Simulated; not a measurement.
# Zn2Li2, r2SCAN0: a self-consistent calculation at fixed positions

Program: an electronic-structure code (development build), plane waves with its own PAW datasets. The cell matches entry 1522318 of the Crystallography Open Database, at 0.984 times its volume per atom.

## Input

Lengths are in Å, energies in eV and positions fractional. Keys for the starting density, mixing and convergence are left out.

```yaml
crystal:
  lattice:
    - [0.0, 3.100226, 3.100226]
    - [3.100226, 0.0, 3.100226]
    - [3.100226, 3.100226, 0.0]
  atoms:
    - { symbol: Zn, position: [0.5, 0.5, 0.5] }
    - { symbol: Zn, position: [0.75, 0.75, 0.75] }
    - { symbol: Li, position: [0.0, 0.0, 0.0] }
    - { symbol: Li, position: [0.25, 0.25, 0.25] }
kpoints:
  mp_grid: { grid: [3, 3, 3], shift: [0, 0, 0] }
magnetization:
  spin_polarized: false
scf:
  occupations: { method: gaussian, width: 0.0362 }
hamiltonian:
  pseudopotentials: { kind: paw }
  xc: r2scan0
basis:
  ecutwfc: 500
```

## Result

The hybrid ran on the mesh above. Its free energy and density were then corrected to a 5×5×5 mesh, by adding the change that an r2SCAN run showed between the two meshes.

- Free energy: -7059.2588 eV per cell, -1764.8147 eV per atom (its zero depends on the PAW datasets)
- Valence electrons: 30
- k-points at the start of the run: 4
- Spin: not polarised

Electrons near each atom are the smooth valence density's integral over a sphere (radii in Å: Zn 1.40, Li 1.40). The spheres may overlap, only waves up to 11 Å⁻¹ are summed, and the values aren't ionic charges.

| Atom | Electrons |
|---|---|
| Zn 1 | 11.21 |
| Zn 2 | 11.21 |
| Li 3 | 2.74 |
| Li 4 | 2.74 |

Long-wave Fourier components of the smooth valence density, as its integral over the cell times exp(-iG·r), in electrons:

| h k l | d, Å | Re | Im |
|---|---|---|---|
| 0 1 0 | 3.580 | -7.20 | 7.20 |
| 1 0 0 | 3.580 | -7.20 | 7.20 |
| 0 0 1 | 3.580 | -7.20 | 7.20 |
| 1 1 1 | 3.580 | -7.20 | -7.20 |
| 1 -1 0 | 2.192 | 16.8 | 0.00 |
| 0 1 -1 | 2.192 | 16.8 | 0.00 |
| 1 0 -1 | 2.192 | 16.8 | 0.00 |
| 1 2 1 | 2.192 | 16.8 | 0.00 |
| 2 1 1 | 2.192 | 16.8 | 0.00 |
| 1 1 2 | 2.192 | 16.8 | 0.00 |
| 1 -1 1 | 1.869 | -4.60 | 4.60 |
| 1 -1 -1 | 1.869 | -4.60 | -4.60 |
| 2 2 1 | 1.869 | -4.60 | 4.60 |
| 0 1 2 | 1.869 | -4.60 | -4.60 |

This state isn't known to be the ground state.
